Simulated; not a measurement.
# Li4Br4, a composed functional: a self-consistent calculation at fixed positions

Program: an electronic-structure code (development build), plane waves with its own PAW datasets. The cell is disordered. It was generated, and needn't be a real material.

## Input

Lengths are in Å, energies in eV and positions fractional. Keys for the starting density, mixing and convergence are left out.

```yaml
crystal:
  lattice:
    - [5.915818, -0.193229, -0.132436]
    - [-0.361411, 4.904766, 0.118897]
    - [0.116043, -0.963905, 6.279062]
  atoms:
    - { symbol: Li, position: [0.004956, 0.75133, 0.43427] }
    - { symbol: Li, position: [0.332213, 0.243291, 0.528503] }
    - { symbol: Li, position: [0.514189, 0.733231, 0.338457] }
    - { symbol: Li, position: [0.818466, 0.254377, 0.622876] }
    - { symbol: Br, position: [0.852402, 0.67328, 0.984917] }
    - { symbol: Br, position: [0.315961, 0.671496, 0.880759] }
    - { symbol: Br, position: [0.522892, 0.215337, 0.987401] }
    - { symbol: Br, position: [0.951228, 0.218096, 0.184617] }
kpoints:
  mp_grid: { grid: [3, 4, 3], shift: [0.0, 0.5, 0.5] }
magnetization:
  spin_polarized: false
scf:
  occupations: { method: fermi_dirac }
  lower_state_search: "off"
hamiltonian:
  pseudopotentials: { kind: paw }
  xc:
    exchange: { pbe: { weight: 1.0, kappa: 1.178, mu: 0.1963 } }
    correlation: { pbe: { weight: 1.0, beta: 0.083 } }
basis:
  ecutwfc: 420
```

## Result

- Free energy: -11897.8036 eV per cell, -1487.2254 eV per atom (its zero depends on the PAW datasets)
- Energy extrapolated to zero smearing: -11897.7113 eV per cell
- Valence electrons: 40
- k-points at the start of the run: 18
- Spin: not polarised

Electrons near each atom are the smooth valence density's integral over a sphere (radii in Å: Li 1.40, Br 1.40). The spheres may overlap, only waves up to 11 Å⁻¹ are summed, and the values aren't ionic charges.

| Atom | Electrons |
|---|---|
| Li 1 | 2.39 |
| Li 2 | 2.38 |
| Li 3 | 2.34 |
| Li 4 | 2.38 |
| Br 5 | 6.09 |
| Br 6 | 6.03 |
| Br 7 | 6.07 |
| Br 8 | 6.05 |

Long-wave Fourier components of the smooth valence density, as its integral over the cell times exp(-iG·r), in electrons:

| h k l | d, Å | Re | Im |
|---|---|---|---|
| 0 0 1 | 6.300 | 10.3 | -1.27 |
| 1 0 0 | 5.886 | 0.68 | 2.07 |
| 0 1 0 | 4.850 | -2.79 | -0.94 |
| 1 0 -1 | 4.329 | -4.70 | 6.29 |
| 1 0 1 | 4.274 | 1.01 | -1.95 |
| 0 1 -1 | 4.109 | 0.09 | 3.51 |
| 1 -1 0 | 3.957 | -2.53 | -0.52 |
| 0 1 1 | 3.623 | -3.68 | -0.78 |
| 1 1 0 | 3.561 | 1.54 | 1.39 |
| 1 -1 1 | 3.508 | 0.50 | -4.40 |
| 1 1 -1 | 3.246 | 3.37 | 0.65 |
| 1 -1 -1 | 3.214 | -3.89 | 0.57 |
| 0 0 2 | 3.150 | 6.18 | 2.55 |
| 1 1 1 | 2.972 | -3.20 | 2.73 |

This state isn't known to be the ground state.
